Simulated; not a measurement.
# Lu2Sr2Ag2S6, PBE: a self-consistent calculation at fixed positions

Program: an electronic-structure code (development build), plane waves with its own PAW datasets. The cell is a known structure type with other elements put in, then strained and with its atoms displaced. It was generated, and needn't be a real material.

## Input

Lengths are in Å, energies in eV and positions fractional. Keys for the starting density, mixing and convergence are left out.

```yaml
crystal:
  lattice:
    - [3.995242, -0.103852, -0.017623]
    - [2.16956, -6.63696, 0.111579]
    - [0.045153, 0.186309, -9.90762]
  atoms:
    - { symbol: Lu, position: [0.028461, 0.026196, 0.991604] }
    - { symbol: Lu, position: [0.990372, 0.034263, 0.504092] }
    - { symbol: Sr, position: [0.77023, 0.466954, 0.723099] }
    - { symbol: Sr, position: [0.218506, 0.482398, 0.253666] }
    - { symbol: Ag, position: [0.488601, 0.04027, 0.752124] }
    - { symbol: Ag, position: [0.532798, 0.937978, 0.256047] }
    - { symbol: S, position: [0.380779, 0.276357, 0.949318] }
    - { symbol: S, position: [0.630053, 0.737172, 0.443496] }
    - { symbol: S, position: [0.587844, 0.742458, 0.049347] }
    - { symbol: S, position: [0.40484, 0.254717, 0.545268] }
    - { symbol: S, position: [0.033992, 0.86941, 0.750969] }
    - { symbol: S, position: [0.952347, 0.140957, 0.272774] }
kpoints:
  mp_grid: { grid: [5, 3, 2], shift: [0.0, 0.5, 0.5] }
magnetization:
  spin_polarized: false
scf:
  occupations: { method: fermi_dirac }
  lower_state_search: "off"
hamiltonian:
  pseudopotentials: { kind: paw }
  xc: pbe
basis:
  ecutwfc: 420
```

## Result

- Free energy: -57162.4433 eV per cell, -4763.5369 eV per atom (its zero depends on the PAW datasets)
- Energy extrapolated to zero smearing: -57162.4430 eV per cell
- Valence electrons: 144
- k-points at the start of the run: 15
- Spin: not polarised

Electrons near each atom are the smooth valence density's integral over a sphere (radii in Å: Lu 1.40, Sr 1.40, Ag 1.40, S 1.32). The spheres may overlap, only waves up to 11 Å⁻¹ are summed, and the values aren't ionic charges.

| Atom | Electrons |
|---|---|
| Lu 1 | 22.97 |
| Lu 2 | 23.16 |
| Sr 3 | 7.98 |
| Sr 4 | 7.99 |
| Ag 5 | 18.60 |
| Ag 6 | 18.50 |
| S 7 | 5.45 |
| S 8 | 5.44 |
| S 9 | 5.42 |
| S 10 | 5.59 |
| S 11 | 5.76 |
| S 12 | 5.66 |

Long-wave Fourier components of the smooth valence density, as its integral over the cell times exp(-iG·r), in electrons:

| h k l | d, Å | Re | Im |
|---|---|---|---|
| 0 0 1 | 9.902 | -2.92 | 1.42 |
| 0 1 0 | 6.575 | 66.2 | -8.90 |
| 0 1 -1 | 5.574 | -9.94 | -1.02 |
| 0 1 1 | 5.385 | 10.5 | 4.63 |
| 0 0 2 | 4.951 | 2.29 | 2.75 |
| 0 1 -2 | 4.028 | 16.0 | -12.1 |
| 0 1 2 | 3.886 | 16.1 | -3.10 |
| 1 1 0 | 3.876 | 5.12 | -9.58 |
| 1 0 0 | 3.765 | 7.09 | 0.04 |
| 1 1 -1 | 3.610 | 1.01 | -6.52 |
| 1 1 1 | 3.608 | -1.92 | 0.99 |
| 1 0 1 | 3.543 | -3.08 | -5.57 |
| 1 0 -1 | 3.495 | 1.42 | -7.53 |
| 0 0 3 | 3.301 | 5.07 | 4.32 |

This state isn't known to be the ground state.
